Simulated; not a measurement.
# Cl4, a composed functional: a self-consistent calculation at fixed positions

Program: an electronic-structure code (development build), plane waves with its own PAW datasets. The cell is a known structure type with other elements put in, at an estimated volume, with no exact symmetry. It was generated, and needn't be a real material.

## Input

Lengths are in Å, energies in eV and positions fractional. Keys for the starting density, mixing and convergence are left out.

```yaml
crystal:
  lattice:
    - [3.22460356, 2.25020401, 0.03894855]
    - [3.18695216, -2.19516929, 0.0311425]
    - [-0.09167746, -0.01492318, -8.45408189]
  atoms:
    - { symbol: Cl, position: [0.100157, 0.897582, 0.874903] }
    - { symbol: Cl, position: [0.364313, 0.610456, 0.40384] }
    - { symbol: Cl, position: [0.862767, 0.211523, 0.099443] }
    - { symbol: Cl, position: [0.677806, 0.351926, 0.598674] }
kpoints:
  mp_grid: { grid: [5, 5, 2], shift: [0.0, 0.0, 0.0] }
magnetization:
  spin_polarized: false
scf:
  occupations: { method: fermi_dirac }
  lower_state_search: "off"
hamiltonian:
  pseudopotentials: { kind: paw }
  xc:
    exchange: { pbe: { weight: 1.0, kappa: 0.804, mu: 0.1867 } }
    correlation: { pbe: { weight: 1.0, beta: 0.0361 } }
basis:
  ecutwfc: 420
```

## Result

- Free energy: -4307.9458 eV per cell, -1076.9864 eV per atom (its zero depends on the PAW datasets)
- Energy extrapolated to zero smearing: -4307.9447 eV per cell
- Valence electrons: 28
- k-points at the start of the run: 26
- Spin: not polarised

Electrons near each atom are the smooth valence density's integral over a sphere (radii in Å: Cl 1.28). The spheres may overlap, only waves up to 11 Å⁻¹ are summed, and the values aren't ionic charges.

| Atom | Electrons |
|---|---|
| Cl 1 | 5.97 |
| Cl 2 | 6.10 |
| Cl 3 | 5.96 |
| Cl 4 | 6.10 |

Long-wave Fourier components of the smooth valence density, as its integral over the cell times exp(-iG·r), in electrons:

| h k l | d, Å | Re | Im |
|---|---|---|---|
| 0 0 1 | 8.453 | -0.73 | 0.86 |
| 0 0 2 | 4.226 | 4.88 | 0.20 |
| 1 0 0 | 3.682 | 1.48 | 1.37 |
| 0 1 0 | 3.624 | -1.35 | -2.27 |
| 1 0 -1 | 3.394 | 8.21 | -0.86 |
| 1 0 1 | 3.357 | 7.32 | 1.54 |
| 0 1 -1 | 3.342 | 7.87 | -2.87 |
| 0 1 1 | 3.319 | 6.50 | 1.05 |
| 1 1 0 | 3.205 | 13.9 | -1.67 |
| 1 1 -1 | 3.018 | -0.38 | -1.76 |
| 1 1 1 | 2.975 | -0.84 | -0.46 |
| 0 0 3 | 2.817 | -1.58 | -0.85 |
| 1 0 -2 | 2.797 | -9.22 | 0.84 |
| 0 1 -2 | 2.764 | 7.40 | -2.17 |

This state isn't known to be the ground state.
